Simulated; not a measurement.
# Ge2Br6, r2SCAN: a self-consistent calculation at fixed positions

Program: an electronic-structure code (development build), plane waves with its own PAW datasets. The cell is a known structure type with other elements put in, at an estimated volume. It was generated, and needn't be a real material.

## Input

Lengths are in Å, energies in eV and positions fractional. Keys for the starting density, mixing and convergence are left out.

```yaml
crystal:
  lattice:
    - [6.550415, 0.0, 0.0]
    - [3.275207, -5.736787, 0.0]
    - [2.127357, 0.0, -6.181794]
  atoms:
    - { symbol: Ge, position: [0.1666, 0.6668, 0.0] }
    - { symbol: Ge, position: [0.8334, 0.3332, 0.0] }
    - { symbol: Br, position: [0.2309, 0.0, 0.7538] }
    - { symbol: Br, position: [0.7691, 0.0, 0.2462] }
    - { symbol: Br, position: [0.928, 0.6508, 0.7579] }
    - { symbol: Br, position: [0.4212, 0.6508, 0.2421] }
    - { symbol: Br, position: [0.072, 0.3492, 0.2421] }
    - { symbol: Br, position: [0.5788, 0.3492, 0.7579] }
kpoints:
  mp_grid: { grid: [4, 3, 3], shift: [0.5, 0.0, 0.0] }
magnetization:
  spin_polarized: false
scf:
  occupations: { method: fermi_dirac }
  lower_state_search: "off"
hamiltonian:
  pseudopotentials: { kind: paw }
  xc: r2scan
basis:
  ecutwfc: 500
```

## Result

- Free energy: -25366.7147 eV per cell, -3170.8393 eV per atom (its zero depends on the PAW datasets)
- Energy extrapolated to zero smearing: -25366.6201 eV per cell
- Valence electrons: 70
- k-points at the start of the run: 18
- Spin: not polarised

Electrons near each atom are the smooth valence density's integral over a sphere (radii in Å: Ge 1.40, Br 1.40). The spheres may overlap, only waves up to 11 Å⁻¹ are summed, and the values aren't ionic charges.

| Atom | Electrons |
|---|---|
| Ge 1 | 12.67 |
| Ge 2 | 12.67 |
| Br 3 | 6.07 |
| Br 4 | 6.07 |
| Br 5 | 6.09 |
| Br 6 | 6.09 |
| Br 7 | 6.09 |
| Br 8 | 6.09 |

Long-wave Fourier components of the smooth valence density, as its integral over the cell times exp(-iG·r), in electrons:

| h k l | d, Å | Re | Im |
|---|---|---|---|
| 0 0 1 | 6.182 | 26.2 | 0.00 |
| 0 1 0 | 5.737 | -13.9 | 0.00 |
| 1 0 0 | 5.450 | 13.5 | 0.00 |
| 1 1 0 | 5.450 | 13.5 | 0.00 |
| 1 0 1 | 4.832 | 12.4 | 0.00 |
| 1 1 1 | 4.832 | 12.4 | 0.00 |
| 0 1 1 | 4.205 | -11.3 | 0.00 |
| 0 1 -1 | 4.205 | -11.3 | 0.00 |
| 1 0 -1 | 3.608 | 9.76 | 0.00 |
| 1 1 -1 | 3.608 | 9.76 | 0.00 |
| 1 -1 0 | 3.254 | -19.4 | 0.00 |
| 1 2 0 | 3.254 | -19.4 | 0.00 |
| 2 1 1 | 3.220 | 19.9 | 0.00 |
| 1 2 1 | 3.107 | -1.53 | 0.00 |

This state isn't known to be the ground state.
